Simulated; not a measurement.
# V2N2, PBE +U: a self-consistent calculation at fixed positions

Program: an electronic-structure code (development build), plane waves with its own PAW datasets. The cell is a known structure type with other elements put in, at an estimated volume. It was generated, and needn't be a real material.

## Input

Lengths are in Å, energies in eV and positions fractional. Keys for the starting density, mixing and convergence are left out.

```yaml
crystal:
  lattice:
    - [4.30015788, 2.15007894, 2.15007894]
    - [2.15007894, 4.30015788, 2.15007894]
    - [2.15007894, 2.15007894, 4.30015788]
  atoms:
    - { symbol: V, position: [0.0, 0.0, 0.0], spin: 2.0 }
    - { symbol: V, position: [0.5, 0.5, 0.5], spin: -2.0 }
    - { symbol: "N", position: [0.25, 0.25, 0.25] }
    - { symbol: "N", position: [0.75, 0.75, 0.75] }
kpoints:
  mp_grid: { grid: [7, 7, 7], shift: [0.5, 0.5, 0.5] }
magnetization:
  spin_polarized: true
scf:
  occupations: { method: fermi_dirac }
hamiltonian:
  pseudopotentials: { kind: paw }
  xc: pbe
  hubbard:
    projectors: all-electron-ortho-atomic
    sites: [{ species: V, l: d, u_eff: 4.95 }]
basis:
  ecutwfc: 420
```

## Result

- Free energy: -6588.8876 eV per cell, -1647.2219 eV per atom (its zero depends on the PAW datasets)
- Energy extrapolated to zero smearing: -6588.8876 eV per cell
- Valence electrons: 36
- k-points at the start of the run: 44
- Spin: collinear
- Total spin moment of the cell: about 0.0 μB

Electrons near each atom are the smooth valence density's integral over a sphere (radii in Å: V 1.40, N 1.02). The spheres may overlap, only waves up to 11 Å⁻¹ are summed, and the values aren't ionic charges. The spin moments are the program's own, from other spheres that don't overlap.

| Atom | Electrons | Spin moment, μB |
|---|---|---|
| V 1 | 12.45 | 1.63 |
| V 2 | 12.45 | -1.63 |
| N 3 | 5.02 | 0.00 |
| N 4 | 5.02 | 0.00 |

Long-wave Fourier components of the smooth valence density, as its integral over the cell times exp(-iG·r), in electrons:

| h k l | d, Å | Re | Im |
|---|---|---|---|
| 0 1 1 | 2.483 | 8.40 | 0.00 |
| 1 0 1 | 2.483 | 8.40 | 0.00 |
| 1 1 0 | 2.483 | 8.40 | 0.00 |
| 2 2 2 | 2.483 | 8.57 | 0.00 |
| 2 1 1 | 2.150 | 17.1 | 0.00 |
| 1 2 1 | 2.150 | 17.1 | 0.00 |
| 1 1 2 | 2.150 | 17.1 | 0.00 |
| 1 -1 0 | 1.520 | 9.60 | 0.00 |
| 3 3 2 | 1.520 | 10.1 | 0.00 |
| 0 1 -1 | 1.520 | 9.60 | 0.00 |
| 1 0 -1 | 1.520 | 9.60 | 0.00 |
| 2 3 3 | 1.520 | 10.1 | 0.00 |
| 3 2 3 | 1.520 | 10.1 | 0.00 |
| 0 0 2 | 1.296 | 4.07 | 0.00 |

This state isn't known to be the ground state.
